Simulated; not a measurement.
# Hf2Au2Na2H6TiF6Zr, PBE: a self-consistent calculation at fixed positions

Program: an electronic-structure code (development build), plane waves with its own PAW datasets. The cell is a stack of two films. It was generated, and needn't be a real material.

## Input

Lengths are in Å, energies in eV and positions fractional. Keys for the starting density, mixing and convergence are left out.

```yaml
crystal:
  lattice:
    - [5.785143, -0.068989, -0.027478]
    - [0.069062, -5.752479, 0.023612]
    - [-0.047087, -0.040419, 9.856197]
  atoms:
    - { symbol: Hf, position: [0.208036, 0.17524, 0.130659] }
    - { symbol: Hf, position: [0.707167, 0.685493, 0.295254] }
    - { symbol: Au, position: [0.707931, 0.181657, 0.294818] }
    - { symbol: Au, position: [0.203658, 0.687204, 0.127487] }
    - { symbol: Na, position: [0.208036, 0.926269, 0.460878] }
    - { symbol: Na, position: [0.209289, 0.427971, 0.458981] }
    - { symbol: H, position: [0.711542, 0.173798, 0.118159] }
    - { symbol: H, position: [0.464364, 0.674596, 0.040315] }
    - { symbol: H, position: [0.976613, 0.177536, 0.380013] }
    - { symbol: H, position: [0.207715, 0.684, 0.303224] }
    - { symbol: H, position: [0.43829, 0.178265, 0.381269] }
    - { symbol: H, position: [0.946837, 0.678495, 0.03886] }
    - { symbol: Ti, position: [0.681587, 0.165298, 0.845935] }
    - { symbol: F, position: [0.675281, 0.168468, 0.627699] }
    - { symbol: F, position: [0.18454, 0.672675, 0.642666] }
    - { symbol: F, position: [0.940865, 0.91288, 0.846649] }
    - { symbol: F, position: [0.422422, 0.427985, 0.845107] }
    - { symbol: F, position: [0.420305, 0.906525, 0.843272] }
    - { symbol: F, position: [0.942279, 0.426882, 0.843488] }
    - { symbol: Zr, position: [0.187809, 0.664338, 0.84711] }
kpoints:
  mp_grid: { grid: [3, 3, 2], shift: [0.5, 0.5, 0.0] }
magnetization:
  spin_polarized: false
scf:
  occupations: { method: fermi_dirac }
  lower_state_search: "off"
hamiltonian:
  pseudopotentials: { kind: paw }
  xc: pbe
basis:
  ecutwfc: 420
```

## Result

- Free energy: -72344.7765 eV per cell, -3617.2388 eV per atom (its zero depends on the PAW datasets)
- Energy extrapolated to zero smearing: -72344.4505 eV per cell
- Valence electrons: 180
- k-points at the start of the run: 10
- Spin: not polarised

Electrons near each atom are the smooth valence density's integral over a sphere (radii in Å: Hf 1.40, Au 1.40, Na 1.40, H 0.66, Ti 1.40, F 0.96, Zr 1.40). The spheres may overlap, only waves up to 11 Å⁻¹ are summed, and the values aren't ionic charges.

| Atom | Electrons |
|---|---|
| Hf 1 | 23.58 |
| Hf 2 | 23.58 |
| Au 3 | 18.01 |
| Au 4 | 18.19 |
| Na 5 | 8.36 |
| Na 6 | 8.36 |
| H 7 | 0.60 |
| H 8 | 0.62 |
| H 9 | 0.65 |
| H 10 | 0.66 |
| H 11 | 0.64 |
| H 12 | 0.63 |
| Ti 13 | 10.71 |
| F 14 | 6.62 |
| F 15 | 6.74 |
| F 16 | 6.76 |
| F 17 | 6.79 |
| F 18 | 6.76 |
| F 19 | 6.75 |
| Zr 20 | 10.71 |

Long-wave Fourier components of the smooth valence density, as its integral over the cell times exp(-iG·r), in electrons:

| h k l | d, Å | Re | Im |
|---|---|---|---|
| 0 0 1 | 9.856 | 20.6 | -28.7 |
| 1 0 0 | 5.784 | 4.14 | -16.6 |
| 0 1 0 | 5.751 | 1.63 | 1.64 |
| 1 0 -1 | 5.009 | 0.70 | -21.3 |
| 0 1 1 | 4.986 | 2.09 | -3.71 |
| 1 0 1 | 4.967 | 11.7 | -19.4 |
| 0 1 -1 | 4.949 | 1.30 | -0.80 |
| 0 0 2 | 4.928 | -36.6 | 18.7 |
| 1 1 0 | 4.128 | 9.88 | 16.5 |
| 1 -1 0 | 4.030 | -18.7 | 0.19 |
| 1 1 -1 | 3.809 | 23.3 | -20.6 |
| 1 1 1 | 3.806 | -23.7 | 18.9 |
| 1 0 -2 | 3.769 | 50.2 | -24.5 |
| 0 1 2 | 3.758 | -5.43 | -8.63 |

This state isn't known to be the ground state.
